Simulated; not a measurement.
# HgAg2Pb4, PBE: a self-consistent calculation at fixed positions

Program: an electronic-structure code (development build), plane waves with its own PAW datasets. The cell is a known structure type with other elements put in, at an estimated volume, with no exact symmetry. It was generated, and needn't be a real material.

## Input

Lengths are in Å, energies in eV and positions fractional. Keys for the starting density, mixing and convergence are left out.

```yaml
crystal:
  lattice:
    - [5.91422459, -0.0161881, -0.05277722]
    - [-0.0161881, 5.83354035, 0.07648433]
    - [-0.05277722, 0.07648433, 5.9163786]
  atoms:
    - { symbol: Hg, position: [0.981006, 0.978101, 0.979238] }
    - { symbol: Ag, position: [0.947254, 0.489065, 0.524705] }
    - { symbol: Ag, position: [0.48463, 0.983733, 0.511457] }
    - { symbol: Pb, position: [0.248909, 0.293381, 0.234353] }
    - { symbol: Pb, position: [0.248435, 0.743228, 0.760521] }
    - { symbol: Pb, position: [0.751713, 0.759011, 0.217693] }
    - { symbol: Pb, position: [0.730887, 0.258096, 0.754322] }
kpoints:
  mp_grid: { grid: [3, 3, 3], shift: [0.0, 0.0, 0.0] }
magnetization:
  spin_polarized: false
scf:
  occupations: { method: methfessel_paxton, width: 0.0106 }
  lower_state_search: "off"
hamiltonian:
  pseudopotentials: { kind: paw }
  xc: pbe
basis:
  ecutwfc: 420
```

## Result

- Free energy: -76612.6392 eV per cell, -10944.6627 eV per atom (its zero depends on the PAW datasets)
- Energy extrapolated to zero smearing: -76612.6392 eV per cell
- Valence electrons: 114
- k-points at the start of the run: 14
- Spin: not polarised

Electrons near each atom are the smooth valence density's integral over a sphere (radii in Å: Hg 1.40, Ag 1.40, Pb 1.40). The spheres may overlap, only waves up to 11 Å⁻¹ are summed, and the values aren't ionic charges.

| Atom | Electrons |
|---|---|
| Hg 1 | 19.12 |
| Ag 2 | 18.44 |
| Ag 3 | 18.30 |
| Pb 4 | 11.98 |
| Pb 5 | 12.24 |
| Pb 6 | 12.29 |
| Pb 7 | 12.35 |

Long-wave Fourier components of the smooth valence density, as its integral over the cell times exp(-iG·r), in electrons:

| h k l | d, Å | Re | Im |
|---|---|---|---|
| 0 0 1 | 5.914 | -11.7 | 6.39 |
| 1 0 0 | 5.913 | 15.4 | 5.86 |
| 0 1 0 | 5.832 | 13.7 | 3.37 |
| 1 0 -1 | 4.219 | 17.1 | -2.86 |
| 0 1 1 | 4.208 | 14.9 | 4.92 |
| 1 -1 0 | 4.163 | -14.6 | -2.33 |
| 1 0 1 | 4.145 | 15.1 | 0.90 |
| 1 1 0 | 4.142 | -13.5 | -0.60 |
| 0 1 -1 | 4.100 | 14.7 | 1.11 |
| 1 -1 -1 | 3.455 | 37.9 | 38.0 |
| 1 1 1 | 3.402 | 39.5 | 43.6 |
| 1 1 -1 | 3.383 | 34.9 | -19.7 |
| 1 -1 1 | 3.356 | 45.9 | -30.2 |
| 0 0 2 | 2.957 | 7.51 | -5.43 |

This state isn't known to be the ground state.
